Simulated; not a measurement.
# BrNSi7H4, r2SCAN: a self-consistent calculation at fixed positions

Program: an electronic-structure code (development build), plane waves with its own PAW datasets. The cell is a known structure type with other elements put in, at an estimated volume. It was generated, and needn't be a real material.

## Input

Lengths are in Å, energies in eV and positions fractional. Keys for the starting density, mixing and convergence are left out.

```yaml
crystal:
  lattice:
    - [5.391496, 4.865689, 0.0]
    - [5.391496, -4.865689, 0.0]
    - [0.098528, 0.0, -4.621259]
  atoms:
    - { symbol: Br, position: [0.10183, 0.10183, 0.58142] }
    - { symbol: "N", position: [0.4244, 0.4244, 0.7805] }
    - { symbol: Si, position: [0.6669, 0.6669, 0.0647] }
    - { symbol: Si, position: [0.5883, 0.8735, 0.1447] }
    - { symbol: Si, position: [0.8735, 0.5883, 0.1447] }
    - { symbol: H, position: [0.451, 0.927, 0.06] }
    - { symbol: H, position: [0.927, 0.451, 0.06] }
    - { symbol: Si, position: [0.7175, 0.0019, 0.3046] }
    - { symbol: Si, position: [0.0019, 0.7175, 0.3046] }
    - { symbol: H, position: [0.656383, 0.161041, 0.357291] }
    - { symbol: H, position: [0.161041, 0.656383, 0.357291] }
    - { symbol: Si, position: [0.9217, 0.9217, 0.3816] }
    - { symbol: Si, position: [0.5318, 0.5318, 0.9045] }
kpoints:
  mp_grid: { grid: [3, 3, 4], shift: [0.5, 0.5, 0.5] }
magnetization:
  spin_polarized: false
scf:
  occupations: { method: fermi_dirac, width: 0.0162 }
  lower_state_search: "off"
hamiltonian:
  pseudopotentials: { kind: paw }
  xc: r2scan
basis:
  ecutwfc: 500
```

## Result

- Free energy: -7647.8767 eV per cell, -588.2982 eV per atom (its zero depends on the PAW datasets)
- Energy extrapolated to zero smearing: -7647.8767 eV per cell
- Valence electrons: 44
- k-points at the start of the run: 12
- Spin: not polarised

Electrons near each atom are the smooth valence density's integral over a sphere (radii in Å: Br 1.40, N 1.02, Si 1.40, H 0.66). The spheres may overlap, only waves up to 11 Å⁻¹ are summed, and the values aren't ionic charges.

| Atom | Electrons |
|---|---|
| Br 1 | 6.17 |
| N 2 | 5.14 |
| Si 3 | 5.88 |
| Si 4 | 5.64 |
| Si 5 | 5.64 |
| H 6 | 0.99 |
| H 7 | 0.99 |
| Si 8 | 5.56 |
| Si 9 | 5.56 |
| H 10 | 0.88 |
| H 11 | 0.88 |
| Si 12 | 5.29 |
| Si 13 | 6.06 |

Long-wave Fourier components of the smooth valence density, as its integral over the cell times exp(-iG·r), in electrons:

| h k l | d, Å | Re | Im |
|---|---|---|---|
| 0 1 0 | 7.224 | 0.61 | 6.32 |
| 1 0 0 | 7.224 | 0.61 | 6.32 |
| 1 1 0 | 5.390 | -0.36 | 2.19 |
| 1 -1 0 | 4.866 | 11.6 | 0.00 |
| 0 0 1 | 4.621 | 0.92 | -4.92 |
| 0 1 1 | 3.918 | 0.16 | -1.05 |
| 1 0 1 | 3.918 | 0.16 | -1.05 |
| 0 1 -1 | 3.868 | -15.9 | 9.07 |
| 1 0 -1 | 3.868 | -15.9 | 9.07 |
| 0 2 0 | 3.612 | 6.16 | -1.84 |
| 2 0 0 | 3.612 | 6.16 | -1.84 |
| 1 1 1 | 3.546 | -1.62 | 3.83 |
| 1 1 -1 | 3.472 | -6.52 | -9.30 |
| 1 2 0 | 3.371 | -2.10 | -5.84 |

This state isn't known to be the ground state.
